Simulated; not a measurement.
# ReY3, PBE: a self-consistent calculation at fixed positions

Program: an electronic-structure code (development build), plane waves with its own PAW datasets. The cell is a known structure type with other elements put in, then strained and with its atoms displaced. It was generated, and needn't be a real material.

## Input

Lengths are in Å, energies in eV and positions fractional. Keys for the starting density, mixing and convergence are left out.

```yaml
crystal:
  lattice:
    - [4.761556, -0.018075, -0.013026]
    - [-0.018075, 4.693279, 0.032271]
    - [-0.013026, 0.032271, 4.720743]
  atoms:
    - { symbol: Re, position: [0.988345, 0.015037, 0.96699] }
    - { symbol: "Y", position: [0.988523, 0.486061, 0.514671] }
    - { symbol: "Y", position: [0.479089, 0.996403, 0.493728] }
    - { symbol: "Y", position: [0.535012, 0.499644, 0.001421] }
kpoints:
  mp_grid: { grid: [4, 4, 4], shift: [0.0, 0.5, 0.0] }
magnetization:
  spin_polarized: false
scf:
  occupations: { method: fermi_dirac }
  lower_state_search: "off"
hamiltonian:
  pseudopotentials: { kind: paw }
  xc: pbe
basis:
  ecutwfc: 420
```

## Result

- Free energy: -22412.5043 eV per cell, -5603.1261 eV per atom (its zero depends on the PAW datasets)
- Energy extrapolated to zero smearing: -22412.4162 eV per cell
- Valence electrons: 48
- k-points at the start of the run: 32
- Spin: not polarised

Electrons near each atom are the smooth valence density's integral over a sphere (radii in Å: Re 1.40, Y 1.40). The spheres may overlap, only waves up to 11 Å⁻¹ are summed, and the values aren't ionic charges.

| Atom | Electrons |
|---|---|
| Re 1 | 13.31 |
| Y 2 | 8.96 |
| Y 3 | 8.93 |
| Y 4 | 8.95 |

Long-wave Fourier components of the smooth valence density, as its integral over the cell times exp(-iG·r), in electrons:

| h k l | d, Å | Re | Im |
|---|---|---|---|
| 1 0 0 | 4.761 | 4.10 | 2.15 |
| 0 0 1 | 4.720 | 3.67 | 2.82 |
| 0 1 0 | 4.693 | 3.84 | -1.67 |
| 1 0 -1 | 3.361 | 3.40 | -0.42 |
| 1 -1 0 | 3.355 | 3.06 | -0.29 |
| 0 1 1 | 3.351 | 3.24 | 0.69 |
| 1 0 1 | 3.343 | 2.98 | 5.01 |
| 1 1 0 | 3.330 | 3.28 | -3.29 |
| 0 1 -1 | 3.305 | 2.75 | -1.65 |
| 1 -1 -1 | 2.752 | 21.2 | -0.59 |
| 1 1 1 | 2.728 | 20.8 | 1.52 |
| 1 -1 1 | 2.717 | 20.3 | 1.80 |
| 1 1 -1 | 2.713 | 20.5 | -0.92 |
| 2 0 0 | 2.381 | 17.1 | 0.81 |

This state isn't known to be the ground state.
